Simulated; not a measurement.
# Ho2Si3GeCo2, RPBE: a self-consistent calculation at fixed positions

Program: an electronic-structure code (development build), plane waves with its own PAW datasets. The cell is a crystal's, with a point defect. It was generated, and needn't be a real material.

## Input

Lengths are in Å, energies in eV and positions fractional. Keys for the starting density, mixing and convergence are left out.

```yaml
crystal:
  lattice:
    - [4.05728, -0.024466, -0.01034]
    - [2.078581, -8.336219, 0.07343]
    - [0.01024, 0.038135, -3.878443]
  atoms:
    - { symbol: Ho, position: [0.100193, 0.775311, 0.794724] }
    - { symbol: Ho, position: [0.873113, 0.225156, 0.09838] }
    - { symbol: Si, position: [0.214554, 0.472549, 0.228874] }
    - { symbol: Si, position: [0.738857, 0.499604, 0.724583] }
    - { symbol: Ge, position: [0.41805, 0.093469, 0.70309] }
    - { symbol: Si, position: [0.569509, 0.910412, 0.252228] }
    - { symbol: Co, position: [0.727988, 0.661101, 0.245655] }
    - { symbol: Co, position: [0.248366, 0.386178, 0.799346] }
kpoints:
  mp_grid: { grid: [5, 2, 5], shift: [0.0, 0.5, 0.0] }
magnetization:
  spin_polarized: false
scf:
  occupations: { method: fermi_dirac }
  lower_state_search: "off"
hamiltonian:
  pseudopotentials: { kind: paw }
  xc: rpbe
basis:
  ecutwfc: 420
```

## Result

- Free energy: -39137.7272 eV per cell, -4892.2159 eV per atom (its zero depends on the PAW datasets)
- Energy extrapolated to zero smearing: -39137.0369 eV per cell
- Valence electrons: 102
- k-points at the start of the run: 25
- Spin: not polarised

Electrons near each atom are the smooth valence density's integral over a sphere (radii in Å: Ho 1.40, Si 1.40, Ge 1.40, Co 1.39). The spheres may overlap, only waves up to 11 Å⁻¹ are summed, and the values aren't ionic charges.

| Atom | Electrons |
|---|---|
| Ho 1 | 19.04 |
| Ho 2 | 19.16 |
| Si 3 | 4.74 |
| Si 4 | 3.92 |
| Ge 5 | 13.22 |
| Si 6 | 3.73 |
| Co 7 | 17.29 |
| Co 8 | 17.86 |

Long-wave Fourier components of the smooth valence density, as its integral over the cell times exp(-iG·r), in electrons:

| h k l | d, Å | Re | Im |
|---|---|---|---|
| 0 1 0 | 8.322 | -7.69 | -2.96 |
| 0 2 0 | 4.161 | -26.1 | -6.36 |
| 1 1 0 | 3.953 | -9.75 | 3.95 |
| 1 0 0 | 3.931 | 11.1 | -2.73 |
| 0 0 1 | 3.878 | 18.8 | 14.0 |
| 0 1 -1 | 3.541 | -6.90 | -14.2 |
| 0 1 1 | 3.489 | 0.17 | -3.45 |
| 1 2 0 | 3.294 | 2.46 | -1.50 |
| 1 -1 0 | 3.256 | 0.25 | -4.46 |
| 0 2 -1 | 2.865 | 5.06 | -1.55 |
| 0 2 1 | 2.810 | -33.5 | 9.41 |
| 0 3 0 | 2.774 | 3.63 | -17.7 |
| 1 0 1 | 2.774 | 51.7 | 2.38 |
| 1 1 1 | 2.769 | -17.5 | -4.15 |

This state isn't known to be the ground state.
